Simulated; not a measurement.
# Zr2Se2Re2, a composed functional: a self-consistent calculation at fixed positions

Program: an electronic-structure code (development build), plane waves with its own PAW datasets. The cell is a known structure type with other elements put in, at an estimated volume. It was generated, and needn't be a real material.

## Input

Lengths are in Å, energies in eV and positions fractional. Keys for the starting density, mixing and convergence are left out.

```yaml
crystal:
  lattice:
    - [3.681784, 0.0, 0.0]
    - [0.0, 3.681784, 0.0]
    - [0.0, 0.0, 8.216955]
  atoms:
    - { symbol: Zr, position: [0.0, 0.5, 0.263] }
    - { symbol: Zr, position: [0.5, 0.0, 0.737] }
    - { symbol: Se, position: [0.0, 0.5, 0.62] }
    - { symbol: Se, position: [0.5, 0.0, 0.38] }
    - { symbol: Re, position: [0.0, 0.0, 0.0], spin: 2.0 }
    - { symbol: Re, position: [0.5, 0.5, 0.0], spin: -2.0 }
kpoints:
  mp_grid: { grid: [3, 3, 1], shift: [0, 0, 0] }
magnetization:
  spin_polarized: true
scf:
  occupations: { method: cold, width: 0.0271 }
hamiltonian:
  pseudopotentials: { kind: paw }
  xc:
    exchange: pbe
    correlation: pbe
    exx: { coeff: 0.243, omega: 0.124 }
basis:
  ecutwfc: 420
```

## Result

The hybrid ran on the mesh above. Its free energy and density were then corrected to a 5×5×3 mesh, by adding the change that a PBE run showed between the two meshes.

- Free energy: -41054.6101 eV per cell, -6842.4350 eV per atom (its zero depends on the PAW datasets)
- Valence electrons: 86
- Spin: collinear
- Total spin moment of the cell: about 0.0 μB

Electrons near each atom are the smooth valence density's integral over a sphere (radii in Å: Zr 1.40, Se 1.40, Re 1.40). The spheres may overlap, only waves up to 11 Å⁻¹ are summed, and the values aren't ionic charges. The spin moments are the program's own, from other spheres that don't overlap.

| Atom | Electrons | Spin moment, μB |
|---|---|---|
| Zr 1 | 10.09 | 0.08 |
| Zr 2 | 10.09 | 0.08 |
| Se 3 | 15.21 | -0.01 |
| Se 4 | 15.21 | -0.01 |
| Re 5 | 13.91 | -0.03 |
| Re 6 | 13.91 | -0.03 |

Long-wave Fourier components of the smooth valence density, as its integral over the cell times exp(-iG·r), in electrons:

| h k l | d, Å | Re | Im |
|---|---|---|---|
| 0 0 1 | 8.217 | 3.80 | 0.00 |
| 0 0 2 | 4.109 | 7.38 | 0.00 |
| 0 1 1 | 3.360 | 0.00 | -2.74 |
| 0 1 -1 | 3.360 | 0.00 | 2.74 |
| 1 0 1 | 3.360 | 0.00 | 2.74 |
| 1 0 -1 | 3.360 | 0.00 | -2.74 |
| 0 1 2 | 2.742 | 0.00 | 18.8 |
| 0 1 -2 | 2.742 | 0.00 | -18.8 |
| 1 0 2 | 2.742 | 0.00 | -18.8 |
| 1 0 -2 | 2.742 | 0.00 | 18.8 |
| 0 0 3 | 2.739 | 30.1 | 0.00 |
| 1 1 0 | 2.603 | -15.6 | 0.00 |
| 1 -1 0 | 2.603 | -15.7 | 0.00 |
| 1 1 1 | 2.482 | 27.5 | 0.00 |

This state isn't known to be the ground state.
